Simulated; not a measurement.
# In8Pt2Yb2, PBE: a self-consistent calculation at fixed positions

Program: an electronic-structure code (development build), plane waves with its own PAW datasets. The cell is strained, with displaced atoms. It was generated, and needn't be a real material.

## Input

Lengths are in Å, energies in eV and positions fractional. Keys for the starting density, mixing and convergence are left out.

```yaml
crystal:
  lattice:
    - [4.464603, 0.020281, -0.022118]
    - [2.194546, -8.010765, 0.087325]
    - [0.037399, 0.08936, -7.600778]
  atoms:
    - { symbol: In, position: [0.504213, 0.99794, 0.000228] }
    - { symbol: In, position: [0.489533, 0.004259, 0.505108] }
    - { symbol: Pt, position: [0.780939, 0.447516, 0.745683] }
    - { symbol: Pt, position: [0.219571, 0.556919, 0.263548] }
    - { symbol: In, position: [0.317815, 0.362943, 0.962201] }
    - { symbol: In, position: [0.674831, 0.633748, 0.463056] }
    - { symbol: In, position: [0.677228, 0.635528, 0.058214] }
    - { symbol: In, position: [0.30868, 0.369982, 0.529235] }
    - { symbol: Yb, position: [0.139604, 0.734591, 0.743376] }
    - { symbol: Yb, position: [0.864355, 0.258835, 0.244825] }
    - { symbol: In, position: [0.953195, 0.121697, 0.757837] }
    - { symbol: In, position: [0.085041, 0.857593, 0.25888] }
kpoints:
  mp_grid: { grid: [4, 3, 3], shift: [0.5, 0.0, 0.0] }
magnetization:
  spin_polarized: false
scf:
  occupations: { method: fermi_dirac }
  lower_state_search: "off"
hamiltonian:
  pseudopotentials: { kind: paw }
  xc: pbe
basis:
  ecutwfc: 420
```

## Result

- Free energy: -97423.5696 eV per cell, -8118.6308 eV per atom (its zero depends on the PAW datasets)
- Energy extrapolated to zero smearing: -97423.4303 eV per cell
- Valence electrons: 188
- k-points at the start of the run: 18
- Spin: not polarised

Electrons near each atom are the smooth valence density's integral over a sphere (radii in Å: In 1.40, Pt 1.40, Yb 1.40). The spheres may overlap, only waves up to 11 Å⁻¹ are summed, and the values aren't ionic charges.

| Atom | Electrons |
|---|---|
| In 1 | 11.47 |
| In 2 | 11.48 |
| Pt 3 | 17.09 |
| Pt 4 | 17.28 |
| In 5 | 11.56 |
| In 6 | 11.67 |
| In 7 | 11.58 |
| In 8 | 11.66 |
| Yb 9 | 22.01 |
| Yb 10 | 22.01 |
| In 11 | 11.55 |
| In 12 | 11.65 |

Long-wave Fourier components of the smooth valence density, as its integral over the cell times exp(-iG·r), in electrons:

| h k l | d, Å | Re | Im |
|---|---|---|---|
| 0 1 0 | 8.019 | -26.7 | 1.35 |
| 0 0 1 | 7.599 | -2.74 | -1.57 |
| 0 1 -1 | 5.583 | 9.88 | -4.26 |
| 0 1 1 | 5.451 | -4.94 | -1.25 |
| 1 0 0 | 4.311 | 12.6 | -3.36 |
| 1 1 0 | 4.291 | 14.5 | -1.53 |
| 0 2 0 | 4.010 | -3.68 | -2.59 |
| 0 0 2 | 3.799 | -31.6 | -1.08 |
| 1 0 1 | 3.775 | 2.99 | 4.22 |
| 1 1 1 | 3.741 | -1.70 | -2.14 |
| 1 1 -1 | 3.732 | 0.98 | -0.34 |
| 1 0 -1 | 3.724 | -4.12 | 1.85 |
| 0 2 -1 | 3.582 | 0.30 | -2.75 |
| 0 2 1 | 3.512 | -3.52 | 4.06 |

This state isn't known to be the ground state.
